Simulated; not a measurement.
# Sr2Te2Bi2Se4, a composed functional: a self-consistent calculation at fixed positions

Program: an electronic-structure code (development build), plane waves with its own PAW datasets. The cell is disordered. It was generated, and needn't be a real material.

## Input

Lengths are in Å, energies in eV and positions fractional. Keys for the starting density, mixing and convergence are left out.

```yaml
crystal:
  lattice:
    - [7.091044, 0.675656, 0.046549]
    - [0.206705, 5.622197, -0.564222]
    - [2.131783, -0.628582, 7.986329]
  atoms:
    - { symbol: Sr, position: [0.530233, 0.639016, 0.876181] }
    - { symbol: Sr, position: [0.389944, 0.838033, 0.347457] }
    - { symbol: Te, position: [0.933881, 0.39113, 0.976725] }
    - { symbol: Te, position: [0.044626, 0.852401, 0.903154] }
    - { symbol: Bi, position: [0.832316, 0.133208, 0.277669] }
    - { symbol: Bi, position: [0.238232, 0.325694, 0.179582] }
    - { symbol: Se, position: [0.734482, 0.821955, 0.530406] }
    - { symbol: Se, position: [0.063461, 0.559656, 0.570853] }
    - { symbol: Se, position: [0.452164, 0.367462, 0.531021] }
    - { symbol: Se, position: [0.982329, 0.11053, 0.637201] }
kpoints:
  mp_grid: { grid: [3, 4, 3], shift: [0.0, 0.5, 0.5] }
magnetization:
  spin_polarized: false
scf:
  occupations: { method: fermi_dirac }
  lower_state_search: "off"
hamiltonian:
  pseudopotentials: { kind: paw }
  xc: { exchange: { slater: 0.45, pbe: 0.55 }, correlation: pbe }
basis:
  ecutwfc: 420
```

## Result

- Free energy: -66809.7426 eV per cell, -6680.9743 eV per atom (its zero depends on the PAW datasets)
- Energy extrapolated to zero smearing: -66809.6377 eV per cell
- Valence electrons: 146
- k-points at the start of the run: 18
- Spin: not polarised

Electrons near each atom are the smooth valence density's integral over a sphere (radii in Å: Sr 1.40, Te 1.40, Bi 1.40, Se 1.40). The spheres may overlap, only waves up to 11 Å⁻¹ are summed, and the values aren't ionic charges.

| Atom | Electrons |
|---|---|
| Sr 1 | 7.96 |
| Sr 2 | 8.01 |
| Te 3 | 14.08 |
| Te 4 | 14.04 |
| Bi 5 | 12.71 |
| Bi 6 | 12.81 |
| Se 7 | 14.85 |
| Se 8 | 14.82 |
| Se 9 | 14.87 |
| Se 10 | 14.83 |

Long-wave Fourier components of the smooth valence density, as its integral over the cell times exp(-iG·r), in electrons:

| h k l | d, Å | Re | Im |
|---|---|---|---|
| 0 0 1 | 7.848 | -21.9 | 7.66 |
| 1 0 0 | 6.776 | 32.1 | 2.56 |
| 1 0 1 | 6.041 | 9.22 | 8.71 |
| 0 1 0 | 5.489 | -6.24 | -7.03 |
| 0 1 -1 | 5.002 | 12.5 | 1.08 |
| 1 1 0 | 4.698 | 3.82 | 9.37 |
| 1 0 -1 | 4.534 | 17.2 | -20.8 |
| 0 1 1 | 4.121 | -19.1 | -6.30 |
| 1 1 1 | 4.069 | 6.52 | -14.9 |
| 1 -1 1 | 4.056 | -0.58 | -0.57 |
| 1 1 -1 | 3.993 | 5.48 | -29.8 |
| 1 -1 0 | 3.933 | 15.1 | 22.2 |
| 0 0 2 | 3.924 | 26.4 | -10.5 |
| 1 0 2 | 3.907 | -2.53 | -4.24 |

This state isn't known to be the ground state.
